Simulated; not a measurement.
# CoF4, a composed functional: a self-consistent calculation at fixed positions

Program: an electronic-structure code (development build), plane waves with its own PAW datasets. The cell is a known structure type with other elements put in, at an estimated volume. It was generated, and needn't be a real material.

## Input

Lengths are in Å, energies in eV and positions fractional. Keys for the starting density, mixing and convergence are left out.

```yaml
crystal:
  lattice:
    - [0.0, 3.915223, 0.0]
    - [3.915223, 0.0, 0.0]
    - [1.957612, 1.957612, -3.896019]
  atoms:
    - { symbol: Co, position: [0.0, 0.0, 0.0], spin: 3.0 }
    - { symbol: F, position: [0.5, 0.0, 0.0], spin: 0.0 }
    - { symbol: F, position: [0.0, 0.5, 0.0], spin: 0.0 }
    - { symbol: F, position: [0.2277, 0.2277, 0.5446], spin: 0.0 }
    - { symbol: F, position: [0.7723, 0.7723, 0.4554], spin: 0.0 }
kpoints:
  mp_grid: { grid: [3, 3, 3], shift: [0, 0, 0] }
magnetization:
  spin_polarized: true
scf:
  occupations: { method: fermi_dirac }
hamiltonian:
  pseudopotentials: { kind: paw }
  xc:
    exchange: hjs_pbesol
    correlation: pbesol
    exx: { coeff: 0.165, omega: 0.252 }
basis:
  ecutwfc: 420
```

## Result

The hybrid ran on the mesh above. Its free energy and density were then corrected to a 5×5×5 mesh, by adding the change that a PBEsol run showed between the two meshes.

- Free energy: -8301.4167 eV per cell, -1660.2833 eV per atom (its zero depends on the PAW datasets)
- Valence electrons: 45
- k-points at the start of the run: 6
- Spin: collinear
- Total spin moment of the cell: about 3.9 μB

Electrons near each atom are the smooth valence density's integral over a sphere (radii in Å: Co 1.39, F 0.96). The spheres may overlap, only waves up to 11 Å⁻¹ are summed, and the values aren't ionic charges. The spin moments are the program's own, from other spheres that don't overlap.

| Atom | Electrons | Spin moment, μB |
|---|---|---|
| Co 1 | 17.34 | 2.42 |
| F 2 | 6.69 | 0.02 |
| F 3 | 6.69 | 0.02 |
| F 4 | 6.60 | 0.15 |
| F 5 | 6.60 | 0.15 |

Long-wave Fourier components of the smooth valence density, as its integral over the cell times exp(-iG·r), in electrons:

| h k l | d, Å | Re | Im |
|---|---|---|---|
| 0 0 1 | 3.896 | 14.0 | 0.00 |
| 0 1 0 | 3.498 | 14.5 | 0.00 |
| 1 0 0 | 3.498 | 14.5 | 0.00 |
| 0 1 1 | 3.498 | 14.5 | 0.00 |
| 1 0 1 | 3.498 | 14.5 | 0.00 |
| 1 -1 0 | 2.768 | 11.5 | 0.00 |
| 1 1 1 | 2.768 | 11.5 | 0.00 |
| 1 1 0 | 2.257 | -7.11 | 0.00 |
| 1 -1 1 | 2.257 | -7.11 | 0.00 |
| 1 -1 -1 | 2.257 | -7.11 | 0.00 |
| 1 1 2 | 2.257 | -7.11 | 0.00 |
| 0 1 2 | 2.164 | 6.44 | 0.00 |
| 0 1 -1 | 2.164 | 6.44 | 0.00 |
| 1 0 2 | 2.164 | 6.44 | 0.00 |

This state isn't known to be the ground state.
